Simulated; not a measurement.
# Au6P2S8, a composed functional: a self-consistent calculation at fixed positions

Program: an electronic-structure code (development build), plane waves with its own PAW datasets. The cell is a known structure type with other elements put in, at an estimated volume. It was generated, and needn't be a real material.

## Input

Lengths are in Å, energies in eV and positions fractional. Keys for the starting density, mixing and convergence are left out.

```yaml
crystal:
  lattice:
    - [7.692845, 0.0, 0.0]
    - [0.0, 6.684373, 0.0]
    - [0.0, 0.0, 6.391491]
  atoms:
    - { symbol: Au, position: [0.0, 0.1514, 0.4983] }
    - { symbol: Au, position: [0.5, 0.8486, 0.9983] }
    - { symbol: Au, position: [0.2466, 0.3255, 0.9866] }
    - { symbol: Au, position: [0.2534, 0.6745, 0.4866] }
    - { symbol: Au, position: [0.7534, 0.3255, 0.9866] }
    - { symbol: Au, position: [0.7466, 0.6745, 0.4866] }
    - { symbol: P, position: [0.0, 0.8268, 0.0] }
    - { symbol: P, position: [0.5, 0.1732, 0.5] }
    - { symbol: S, position: [0.0, 0.8226, 0.6454] }
    - { symbol: S, position: [0.5, 0.1774, 0.1454] }
    - { symbol: S, position: [0.0, 0.1436, 0.1166] }
    - { symbol: S, position: [0.5, 0.8564, 0.6166] }
    - { symbol: S, position: [0.2598, 0.3364, 0.6188] }
    - { symbol: S, position: [0.2402, 0.6636, 0.1188] }
    - { symbol: S, position: [0.7402, 0.3364, 0.6188] }
    - { symbol: S, position: [0.7598, 0.6636, 0.1188] }
kpoints:
  mp_grid: { grid: [3, 3, 3], shift: [0.5, 0.0, 0.5] }
magnetization:
  spin_polarized: false
scf:
  occupations: { method: fermi_dirac }
  lower_state_search: "off"
hamiltonian:
  pseudopotentials: { kind: paw }
  xc: { exchange: { pbe: 0.14, slater: 0.86 }, correlation: vwn5 }
basis:
  ecutwfc: 420
```

## Result

- Free energy: -85987.7156 eV per cell, -5374.2322 eV per atom (its zero depends on the PAW datasets)
- Energy extrapolated to zero smearing: -85987.6687 eV per cell
- Valence electrons: 172
- k-points at the start of the run: 8
- Spin: not polarised

Electrons near each atom are the smooth valence density's integral over a sphere (radii in Å: Au 1.40, P 1.39, S 1.32). The spheres may overlap, only waves up to 11 Å⁻¹ are summed, and the values aren't ionic charges.

| Atom | Electrons |
|---|---|
| Au 1 | 17.95 |
| Au 2 | 17.95 |
| Au 3 | 18.04 |
| Au 4 | 18.04 |
| Au 5 | 18.04 |
| Au 6 | 18.04 |
| P 7 | 4.61 |
| P 8 | 4.61 |
| S 9 | 5.50 |
| S 10 | 5.50 |
| S 11 | 5.49 |
| S 12 | 5.49 |
| S 13 | 5.47 |
| S 14 | 5.47 |
| S 15 | 5.47 |
| S 16 | 5.47 |

Long-wave Fourier components of the smooth valence density, as its integral over the cell times exp(-iG·r), in electrons:

| h k l | d, Å | Re | Im |
|---|---|---|---|
| 0 1 0 | 6.684 | -7.38 | 0.00 |
| 1 1 0 | 5.046 | 0.00 | -19.1 |
| 1 -1 0 | 5.046 | 0.00 | 19.1 |
| 1 0 1 | 4.916 | -21.5 | 0.13 |
| 1 0 -1 | 4.916 | -21.5 | -0.13 |
| 0 1 1 | 4.620 | 3.66 | -22.8 |
| 0 1 -1 | 4.620 | -3.66 | -22.8 |
| 1 1 1 | 3.960 | -13.6 | -0.34 |
| 1 1 -1 | 3.960 | -13.6 | 0.34 |
| 1 -1 1 | 3.960 | -13.6 | -0.34 |
| 1 -1 -1 | 3.960 | -13.6 | 0.34 |
| 2 0 0 | 3.846 | -22.9 | 0.00 |
| 0 2 0 | 3.342 | -50.9 | 0.00 |
| 2 1 0 | 3.334 | 52.3 | 0.00 |

This state isn't known to be the ground state.
